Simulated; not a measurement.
# N10Mo2, PBE: a self-consistent calculation at fixed positions

Program: an electronic-structure code (development build), plane waves with its own PAW datasets. The cell is a slab in vacuum. It was generated, and needn't be a real material.

## Input

Lengths are in Å, energies in eV and positions fractional. Keys for the starting density, mixing and convergence are left out.

```yaml
crystal:
  lattice:
    - [4.395112, 0.0, 0.0]
    - [2.18191, 3.820817, 0.0]
    - [0.0, 0.0, 20.102863]
  atoms:
    - { symbol: "N", position: [0.42317, 0.678361, 0.239752] }
    - { symbol: "N", position: [0.048679, 0.35904, 0.244452] }
    - { symbol: "N", position: [0.726968, 0.029161, 0.243261] }
    - { symbol: "N", position: [0.361561, 0.040294, 0.05309] }
    - { symbol: "N", position: [0.692807, 0.391557, 0.052431] }
    - { symbol: "N", position: [0.043452, 0.667139, 0.04881] }
    - { symbol: Mo, position: [0.713267, 0.700196, 0.333123] }
    - { symbol: Mo, position: [0.359473, 0.397441, 0.144814] }
    - { symbol: "N", position: [0.037292, 0.05506, 0.147116] }
    - { symbol: "N", position: [0.055769, 0.040998, 0.339294] }
    - { symbol: "N", position: [0.732001, 0.692452, 0.15193] }
    - { symbol: "N", position: [0.378891, 0.387623, 0.339939] }
kpoints:
  mp_grid: { grid: [5, 5, 1], shift: [0.0, 0.0, 0.0] }
magnetization:
  spin_polarized: false
scf:
  occupations: { method: fermi_dirac }
  lower_state_search: "off"
hamiltonian:
  pseudopotentials: { kind: paw }
  xc: pbe
basis:
  ecutwfc: 420
```

## Result

- Free energy: -13714.3431 eV per cell, -1142.8619 eV per atom (its zero depends on the PAW datasets)
- Energy extrapolated to zero smearing: -13714.1760 eV per cell
- Valence electrons: 78
- k-points at the start of the run: 13
- Spin: not polarised

Electrons near each atom are the smooth valence density's integral over a sphere (radii in Å: N 1.02, Mo 1.40). The spheres may overlap, only waves up to 11 Å⁻¹ are summed, and the values aren't ionic charges.

| Atom | Electrons |
|---|---|
| N 1 | 4.29 |
| N 2 | 4.25 |
| N 3 | 4.24 |
| N 4 | 4.11 |
| N 5 | 4.13 |
| N 6 | 4.14 |
| Mo 7 | 12.06 |
| Mo 8 | 12.11 |
| N 9 | 4.27 |
| N 10 | 4.29 |
| N 11 | 4.28 |
| N 12 | 4.29 |

Long-wave Fourier components of the smooth valence density, as its integral over the cell times exp(-iG·r), in electrons:

| h k l | d, Å | Re | Im |
|---|---|---|---|
| 0 0 1 | 20.103 | 17.0 | -58.7 |
| 0 0 2 | 10.051 | -19.7 | -11.8 |
| 0 0 3 | 6.701 | 7.38 | -6.32 |
| 0 0 4 | 5.026 | -11.2 | -15.9 |
| 0 0 5 | 4.021 | -6.95 | 10.2 |
| 0 1 0 | 3.821 | -8.66 | 1.68 |
| 1 0 0 | 3.817 | -4.26 | 1.13 |
| 1 1 0 | 3.803 | -4.75 | 1.34 |
| 0 1 1 | 3.754 | -1.47 | 1.98 |
| 0 1 -1 | 3.754 | -5.09 | -10.8 |
| 1 0 1 | 3.750 | 0.65 | -1.78 |
| 1 0 -1 | 3.750 | -3.02 | -8.78 |
| 1 1 1 | 3.737 | 2.20 | 8.23 |
| 1 1 -1 | 3.737 | 0.86 | 0.54 |

This state isn't known to be the ground state.
